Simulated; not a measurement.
# Ag4S4C4N4, a composed functional: a self-consistent calculation at fixed positions

Program: an electronic-structure code (development build), plane waves with its own PAW datasets. The cell is disordered. It was generated, and needn't be a real material.

## Input

Lengths are in Å, energies in eV and positions fractional. Keys for the starting density, mixing and convergence are left out.

```yaml
crystal:
  lattice:
    - [7.04313, -1.296047, -0.359235]
    - [-0.197984, 6.81609, 1.164621]
    - [1.502782, 1.021207, 6.281478]
  atoms:
    - { symbol: Ag, position: [0.140157, 0.203393, 0.118848] }
    - { symbol: Ag, position: [0.616711, 0.239606, 0.807343] }
    - { symbol: Ag, position: [0.561661, 0.369415, 0.223739] }
    - { symbol: Ag, position: [0.916041, 0.607458, 0.370875] }
    - { symbol: S, position: [0.130908, 0.763254, 0.657389] }
    - { symbol: S, position: [0.449518, 0.5892, 0.832253] }
    - { symbol: S, position: [0.511751, 0.819557, 0.183909] }
    - { symbol: S, position: [0.484202, 0.972671, 0.581022] }
    - { symbol: C, position: [0.001833, 0.392739, 0.769413] }
    - { symbol: C, position: [0.016185, 0.96549, 0.872441] }
    - { symbol: C, position: [0.123226, 0.298652, 0.495748] }
    - { symbol: C, position: [0.395115, 0.454691, 0.558506] }
    - { symbol: "N", position: [0.231331, 0.697014, 0.051052] }
    - { symbol: "N", position: [0.713402, 0.860364, 0.837252] }
    - { symbol: "N", position: [0.758278, 0.011915, 0.308355] }
    - { symbol: "N", position: [0.936439, 0.99218, 0.542237] }
kpoints:
  mp_grid: { grid: [3, 3, 3], shift: [0.5, 0.5, 0.5] }
magnetization:
  spin_polarized: false
scf:
  occupations: { method: fermi_dirac }
  lower_state_search: "off"
hamiltonian:
  pseudopotentials: { kind: paw }
  xc: { exchange: { pbe: 0.23, b88: 0.77 }, correlation: lyp }
basis:
  ecutwfc: 420
```

## Result

- Free energy: -36537.5925 eV per cell, -2283.5995 eV per atom (its zero depends on the PAW datasets)
- Energy extrapolated to zero smearing: -36537.4085 eV per cell
- Valence electrons: 136
- k-points at the start of the run: 14
- Spin: not polarised

Electrons near each atom are the smooth valence density's integral over a sphere (radii in Å: Ag 1.40, S 1.32, C 1.06, N 1.02). The spheres may overlap, only waves up to 11 Å⁻¹ are summed, and the values aren't ionic charges.

| Atom | Electrons |
|---|---|
| Ag 1 | 17.75 |
| Ag 2 | 17.79 |
| Ag 3 | 17.79 |
| Ag 4 | 17.74 |
| S 5 | 4.93 |
| S 6 | 4.97 |
| S 7 | 4.86 |
| S 8 | 4.96 |
| C 9 | 3.06 |
| C 10 | 2.96 |
| C 11 | 3.04 |
| C 12 | 3.06 |
| N 13 | 4.24 |
| N 14 | 4.25 |
| N 15 | 4.24 |
| N 16 | 4.25 |

Long-wave Fourier components of the smooth valence density, as its integral over the cell times exp(-iG·r), in electrons:

| h k l | d, Å | Re | Im |
|---|---|---|---|
| 1 0 0 | 6.812 | -3.54 | 9.39 |
| 0 1 0 | 6.321 | -9.04 | -20.5 |
| 0 0 1 | 6.049 | 3.88 | -12.2 |
| 1 -1 0 | 5.448 | 4.40 | -15.6 |
| 0 1 1 | 5.433 | 3.48 | -2.77 |
| 1 0 1 | 5.156 | -14.4 | -18.1 |
| 1 -1 -1 | 4.310 | 16.2 | 24.8 |
| 1 1 1 | 4.187 | 0.46 | 5.02 |
| 1 1 0 | 4.101 | 4.62 | 13.6 |
| 1 0 -1 | 4.077 | -7.69 | -0.95 |
| 1 -1 1 | 3.828 | 0.00 | -8.41 |
| 0 1 -1 | 3.757 | 7.28 | -27.8 |
| 2 -1 0 | 3.421 | 25.5 | -4.44 |
| 2 0 0 | 3.406 | 21.3 | -25.9 |

This state isn't known to be the ground state.
